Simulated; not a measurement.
# Br6Cr2Cs2, PBE: a self-consistent calculation at fixed positions

Program: an electronic-structure code (development build), plane waves with its own PAW datasets. The cell is strained, with displaced atoms. It was generated, and needn't be a real material.

## Input

Lengths are in Å, energies in eV and positions fractional. Keys for the starting density, mixing and convergence are left out.

```yaml
crystal:
  lattice:
    - [3.803609, 6.591205, 0.002742]
    - [-3.79415, 6.585743, -0.000821]
    - [0.003055, 0.000951, 6.523194]
  atoms:
    - { symbol: Br, position: [0.149683, 0.672641, 0.271871] }
    - { symbol: Br, position: [0.328176, 0.837297, 0.767849] }
    - { symbol: Br, position: [0.158798, 0.16259, 0.26616] }
    - { symbol: Br, position: [0.838465, 0.33076, 0.769402] }
    - { symbol: Br, position: [0.672793, 0.169782, 0.275555] }
    - { symbol: Br, position: [0.830144, 0.837476, 0.777127] }
    - { symbol: Cr, position: [0.012862, 0.997792, 0.988423] }
    - { symbol: Cr, position: [0.004065, 0.997581, 0.487942] }
    - { symbol: Cs, position: [0.321739, 0.343996, 0.754654] }
    - { symbol: Cs, position: [0.662231, 0.674892, 0.24668] }
kpoints:
  mp_grid: { grid: [3, 3, 3], shift: [0.0, 0.5, 0.5] }
magnetization:
  spin_polarized: false
scf:
  occupations: { method: fermi_dirac }
  lower_state_search: "off"
hamiltonian:
  pseudopotentials: { kind: paw }
  xc: pbe
basis:
  ecutwfc: 420
```

## Result

- Free energy: -34803.7636 eV per cell, -3480.3764 eV per atom (its zero depends on the PAW datasets)
- Energy extrapolated to zero smearing: -34803.4859 eV per cell
- Valence electrons: 88
- k-points at the start of the run: 14
- Spin: not polarised

Electrons near each atom are the smooth valence density's integral over a sphere (radii in Å: Br 1.40, Cr 1.40, Cs 1.40). The spheres may overlap, only waves up to 11 Å⁻¹ are summed, and the values aren't ionic charges.

| Atom | Electrons |
|---|---|
| Br 1 | 6.08 |
| Br 2 | 6.09 |
| Br 3 | 6.09 |
| Br 4 | 6.07 |
| Br 5 | 6.07 |
| Br 6 | 6.06 |
| Cr 7 | 12.93 |
| Cr 8 | 12.94 |
| Cs 9 | 6.68 |
| Cs 10 | 6.68 |

Long-wave Fourier components of the smooth valence density, as its integral over the cell times exp(-iG·r), in electrons:

| h k l | d, Å | Re | Im |
|---|---|---|---|
| 1 1 0 | 6.588 | 24.4 | -1.09 |
| 1 0 0 | 6.586 | 25.7 | -1.15 |
| 0 1 0 | 6.578 | 24.7 | 0.70 |
| 0 0 1 | 6.523 | 0.38 | -0.03 |
| 1 0 1 | 4.637 | 1.80 | 0.18 |
| 1 1 1 | 4.636 | -1.58 | -1.92 |
| 1 1 -1 | 4.635 | 0.53 | -1.50 |
| 0 1 -1 | 4.633 | -1.30 | 1.65 |
| 1 0 -1 | 4.633 | -1.79 | 0.52 |
| 0 1 1 | 4.630 | 1.24 | 0.63 |
| 2 1 0 | 3.805 | 21.6 | -1.45 |
| 1 2 0 | 3.800 | 21.7 | -1.92 |
| 1 -1 0 | 3.799 | 21.7 | -0.77 |
| 2 2 0 | 3.294 | 5.71 | -1.81 |

This state isn't known to be the ground state.
